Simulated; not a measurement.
# Pb2F2Cl2, a composed functional: a self-consistent calculation at fixed positions

Program: an electronic-structure code (development build), plane waves with its own PAW datasets. The cell matches entry 9011802 of the Crystallography Open Database, at 1.047 times its volume per atom.

## Input

Lengths are in Å, energies in eV and positions fractional. Keys for the starting density, mixing and convergence are left out.

```yaml
crystal:
  lattice:
    - [4.17329, 0.0, 0.0]
    - [0.0, 4.17329, 0.0]
    - [0.0, 0.0, 7.357581]
  atoms:
    - { symbol: Pb, position: [0.25, 0.25, 0.2058] }
    - { symbol: Pb, position: [0.75, 0.75, 0.7942] }
    - { symbol: F, position: [0.25, 0.75, 0.0] }
    - { symbol: F, position: [0.75, 0.25, 0.0] }
    - { symbol: Cl, position: [0.25, 0.25, 0.6497] }
    - { symbol: Cl, position: [0.75, 0.75, 0.3503] }
kpoints:
  mp_grid: { grid: [4, 4, 3], shift: [0.0, 0.0, 0.0] }
magnetization:
  spin_polarized: false
scf:
  occupations: { method: fermi_dirac }
  lower_state_search: "off"
hamiltonian:
  pseudopotentials: { kind: paw }
  xc: { exchange: r2scan, correlation: pbesol }
basis:
  ecutwfc: 500
```

## Result

- Free energy: -27673.0356 eV per cell, -4612.1726 eV per atom (its zero depends on the PAW datasets)
- Energy extrapolated to zero smearing: -27673.0356 eV per cell
- Valence electrons: 56
- k-points at the start of the run: 12
- Spin: not polarised

Electrons near each atom are the smooth valence density's integral over a sphere (radii in Å: Pb 1.40, F 0.96, Cl 1.28). The spheres may overlap, only waves up to 11 Å⁻¹ are summed, and the values aren't ionic charges.

| Atom | Electrons |
|---|---|
| Pb 1 | 11.67 |
| Pb 2 | 11.67 |
| F 3 | 6.72 |
| F 4 | 6.72 |
| Cl 5 | 6.22 |
| Cl 6 | 6.22 |

Long-wave Fourier components of the smooth valence density, as its integral over the cell times exp(-iG·r), in electrons:

| h k l | d, Å | Re | Im |
|---|---|---|---|
| 0 0 1 | 7.358 | 12.8 | 0.00 |
| 0 0 2 | 3.679 | -5.71 | 0.00 |
| 0 1 1 | 3.630 | -9.63 | 0.00 |
| 0 1 -1 | 3.630 | 9.63 | 0.00 |
| 1 0 1 | 3.630 | -9.63 | 0.00 |
| 1 0 -1 | 3.630 | 9.63 | 0.00 |
| 1 1 0 | 2.951 | -10.6 | 0.00 |
| 1 -1 0 | 2.951 | 10.6 | 0.00 |
| 0 1 2 | 2.760 | -13.0 | 0.00 |
| 0 1 -2 | 2.760 | 13.0 | 0.00 |
| 1 0 2 | 2.760 | -13.0 | 0.00 |
| 1 0 -2 | 2.760 | 13.0 | 0.00 |
| 1 1 1 | 2.739 | 10.4 | 0.00 |
| 1 1 -1 | 2.739 | 10.4 | 0.00 |

This state isn't known to be the ground state.
